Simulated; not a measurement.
# Ni2P2Br6, r2SCAN: a self-consistent calculation at fixed positions

Program: an electronic-structure code (development build), plane waves with its own PAW datasets. The cell is a known structure type with other elements put in, at an estimated volume. It was generated, and needn't be a real material.

## Input

Lengths are in Å, energies in eV and positions fractional. Keys for the starting density, mixing and convergence are left out.

```yaml
crystal:
  lattice:
    - [3.436403, 5.952022, 0.0]
    - [-3.436403, 5.952022, 0.0]
    - [0.0, 0.0, 5.870443]
  atoms:
    - { symbol: Ni, position: [0.0, 0.0, 0.0] }
    - { symbol: Ni, position: [0.0, 0.0, 0.5] }
    - { symbol: P, position: [0.3333, 0.3334, 0.75] }
    - { symbol: P, position: [0.6666, 0.6667, 0.25] }
    - { symbol: Br, position: [0.157, 0.686, 0.25] }
    - { symbol: Br, position: [0.314, 0.843, 0.75] }
    - { symbol: Br, position: [0.157, 0.157, 0.25] }
    - { symbol: Br, position: [0.843, 0.314, 0.75] }
    - { symbol: Br, position: [0.686, 0.157, 0.25] }
    - { symbol: Br, position: [0.843, 0.843, 0.75] }
kpoints:
  mp_grid: { grid: [3, 3, 3], shift: [0.0, 0.0, 0.5] }
magnetization:
  spin_polarized: false
scf:
  occupations: { method: fermi_dirac }
  lower_state_search: "off"
hamiltonian:
  pseudopotentials: { kind: paw }
  xc: r2scan
basis:
  ecutwfc: 500
```

## Result

- Free energy: -29961.3021 eV per cell, -2996.1302 eV per atom (its zero depends on the PAW datasets)
- Energy extrapolated to zero smearing: -29961.0482 eV per cell
- Valence electrons: 88
- k-points at the start of the run: 8
- Spin: not polarised

Electrons near each atom are the smooth valence density's integral over a sphere (radii in Å: Ni 1.38, P 1.39, Br 1.40). The spheres may overlap, only waves up to 11 Å⁻¹ are summed, and the values aren't ionic charges.

| Atom | Electrons |
|---|---|
| Ni 1 | 17.89 |
| Ni 2 | 17.89 |
| P 3 | 3.66 |
| P 4 | 3.66 |
| Br 5 | 6.11 |
| Br 6 | 6.11 |
| Br 7 | 6.10 |
| Br 8 | 6.11 |
| Br 9 | 6.11 |
| Br 10 | 6.10 |

Long-wave Fourier components of the smooth valence density, as its integral over the cell times exp(-iG·r), in electrons:

| h k l | d, Å | Re | Im |
|---|---|---|---|
| 1 0 0 | 5.952 | 37.1 | 0.00 |
| 0 1 0 | 5.952 | 37.1 | 0.00 |
| 1 1 0 | 5.952 | 37.2 | 0.00 |
| 0 1 1 | 4.180 | -1.73 | 0.00 |
| 0 1 -1 | 4.180 | 1.73 | 0.00 |
| 1 0 1 | 4.180 | -1.73 | 0.00 |
| 1 0 -1 | 4.180 | 1.73 | 0.00 |
| 1 1 1 | 4.180 | 1.72 | 0.00 |
| 1 1 -1 | 4.180 | -1.72 | 0.00 |
| 1 -1 0 | 3.436 | 26.0 | 0.00 |
| 1 2 0 | 3.436 | 26.0 | 0.00 |
| 2 1 0 | 3.436 | 26.0 | 0.00 |
| 2 0 0 | 2.976 | 17.2 | 0.00 |
| 0 2 0 | 2.976 | 17.2 | 0.00 |

This state isn't known to be the ground state.
